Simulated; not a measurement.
# CdBiRh4O8, PBE: a self-consistent calculation at fixed positions

Program: an electronic-structure code (development build), plane waves with its own PAW datasets. The cell is a crystal's, with a point defect. It was generated, and needn't be a real material.

## Input

Lengths are in Å, energies in eV and positions fractional. Keys for the starting density, mixing and convergence are left out.

```yaml
crystal:
  lattice:
    - [0.000541, 4.44809, 4.446692]
    - [4.447081, -0.002519, 4.449753]
    - [4.448352, 4.452421, -0.00379]
  atoms:
    - { symbol: Cd, position: [0.039553, 0.988068, 0.984066] }
    - { symbol: Bi, position: [0.263447, 0.283254, 0.228602] }
    - { symbol: Rh, position: [0.66017, 0.593092, 0.574611] }
    - { symbol: Rh, position: [0.123731, 0.638205, 0.629039] }
    - { symbol: Rh, position: [0.645031, 0.657044, 0.103902] }
    - { symbol: Rh, position: [0.628845, 0.141366, 0.619538] }
    - { symbol: O, position: [0.393128, 0.389847, 0.387011] }
    - { symbol: O, position: [0.503771, 0.813905, 0.876789] }
    - { symbol: O, position: [0.372592, 0.36915, 0.846254] }
    - { symbol: O, position: [0.819936, 0.445304, 0.871372] }
    - { symbol: O, position: [0.852082, 0.374292, 0.399647] }
    - { symbol: O, position: [0.853405, 0.848529, 0.872445] }
    - { symbol: O, position: [0.392166, 0.805228, 0.402468] }
    - { symbol: O, position: [0.921819, 0.812463, 0.413728] }
kpoints:
  mp_grid: { grid: [4, 4, 4], shift: [0.0, 0.0, 0.0] }
magnetization:
  spin_polarized: false
scf:
  occupations: { method: fermi_dirac }
  lower_state_search: "off"
hamiltonian:
  pseudopotentials: { kind: paw }
  xc: pbe
basis:
  ecutwfc: 420
```

## Result

- Free energy: -50785.9816 eV per cell, -3627.5701 eV per atom (its zero depends on the PAW datasets)
- Energy extrapolated to zero smearing: -50785.8856 eV per cell
- Valence electrons: 151
- k-points at the start of the run: 36
- Spin: not polarised

Electrons near each atom are the smooth valence density's integral over a sphere (radii in Å: Cd 1.40, Bi 1.40, Rh 1.40, O 0.95). The spheres may overlap, only waves up to 11 Å⁻¹ are summed, and the values aren't ionic charges.

| Atom | Electrons |
|---|---|
| Cd 1 | 18.65 |
| Bi 2 | 13.06 |
| Rh 3 | 16.82 |
| Rh 4 | 16.76 |
| Rh 5 | 17.61 |
| Rh 6 | 16.41 |
| O 7 | 5.69 |
| O 8 | 5.85 |
| O 9 | 5.75 |
| O 10 | 5.61 |
| O 11 | 5.87 |
| O 12 | 5.77 |
| O 13 | 5.71 |
| O 14 | 5.64 |

Long-wave Fourier components of the smooth valence density, as its integral over the cell times exp(-iG·r), in electrons:

| h k l | d, Å | Re | Im |
|---|---|---|---|
| 0 0 1 | 5.142 | -6.14 | 11.5 |
| 0 1 0 | 5.140 | -12.8 | 15.8 |
| 1 1 1 | 5.136 | -14.5 | -9.36 |
| 1 0 0 | 5.135 | -4.42 | 13.4 |
| 1 0 1 | 4.452 | 1.24 | -1.19 |
| 1 1 0 | 4.450 | 2.51 | 1.36 |
| 0 1 1 | 4.447 | 12.4 | 5.55 |
| 0 1 -1 | 3.150 | 23.9 | 0.55 |
| 1 1 2 | 3.147 | 24.7 | -10.6 |
| 1 0 -1 | 3.146 | 21.2 | -5.38 |
| 1 -1 0 | 3.146 | 24.2 | -9.47 |
| 1 2 1 | 3.146 | 23.7 | -10.9 |
| 2 1 1 | 3.145 | 23.7 | -6.80 |
| 1 0 2 | 2.686 | 17.4 | 21.7 |

This state isn't known to be the ground state.
